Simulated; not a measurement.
# RbLuO2, r2SCAN: a self-consistent calculation at fixed positions

Program: an electronic-structure code (development build), plane waves with its own PAW datasets. The cell matches entry 1528053 of the Crystallography Open Database, at 0.993 times its volume per atom.

## Input

Lengths are in Å, energies in eV and positions fractional. Keys for the starting density, mixing and convergence are left out.

```yaml
crystal:
  lattice:
    - [3.391552, 0.0, 0.0]
    - [-1.695776, 2.937174, 0.0]
    - [0.0, -1.958113, 6.367469]
  atoms:
    - { symbol: Rb, position: [0.0, 0.0, 0.0] }
    - { symbol: Lu, position: [0.5, 0.0, 0.5] }
    - { symbol: O, position: [0.223, 0.446, 0.669] }
    - { symbol: O, position: [0.777, 0.554, 0.331] }
kpoints:
  mp_grid: { grid: [6, 6, 3], shift: [0.0, 0.0, 0.0] }
magnetization:
  spin_polarized: false
scf:
  occupations: { method: fermi_dirac }
  lower_state_search: "off"
hamiltonian:
  pseudopotentials: { kind: paw }
  xc: r2scan
basis:
  ecutwfc: 500
```

## Result

- Free energy: -19165.4278 eV per cell, -4791.3570 eV per atom (its zero depends on the PAW datasets)
- Energy extrapolated to zero smearing: -19165.4278 eV per cell
- Valence electrons: 46
- k-points at the start of the run: 34
- Spin: not polarised

Electrons near each atom are the smooth valence density's integral over a sphere (radii in Å: Rb 1.40, Lu 1.40, O 0.95). The spheres may overlap, only waves up to 11 Å⁻¹ are summed, and the values aren't ionic charges.

| Atom | Electrons |
|---|---|
| Rb 1 | 7.54 |
| Lu 2 | 23.16 |
| O 3 | 5.74 |
| O 4 | 5.74 |

Long-wave Fourier components of the smooth valence density, as its integral over the cell times exp(-iG·r), in electrons:

| h k l | d, Å | Re | Im |
|---|---|---|---|
| 0 0 1 | 6.367 | -20.9 | 0.00 |
| 0 0 2 | 3.184 | 17.2 | 0.00 |
| 0 1 -1 | 2.903 | -11.3 | 0.00 |
| 1 0 0 | 2.903 | -11.3 | 0.00 |
| 1 -1 0 | 2.903 | -11.3 | 0.00 |
| 0 1 0 | 2.807 | 12.1 | 0.00 |
| 1 0 -1 | 2.807 | 12.1 | 0.00 |
| 1 -1 1 | 2.807 | 12.1 | 0.00 |
| 0 1 -2 | 2.502 | 24.8 | 0.00 |
| 1 0 1 | 2.502 | 24.8 | 0.00 |
| 1 -1 -1 | 2.502 | 24.8 | 0.00 |
| 0 1 1 | 2.329 | -6.28 | 0.00 |
| 1 0 -2 | 2.329 | -6.28 | 0.00 |
| 1 -1 2 | 2.329 | -6.28 | 0.00 |

This state isn't known to be the ground state.
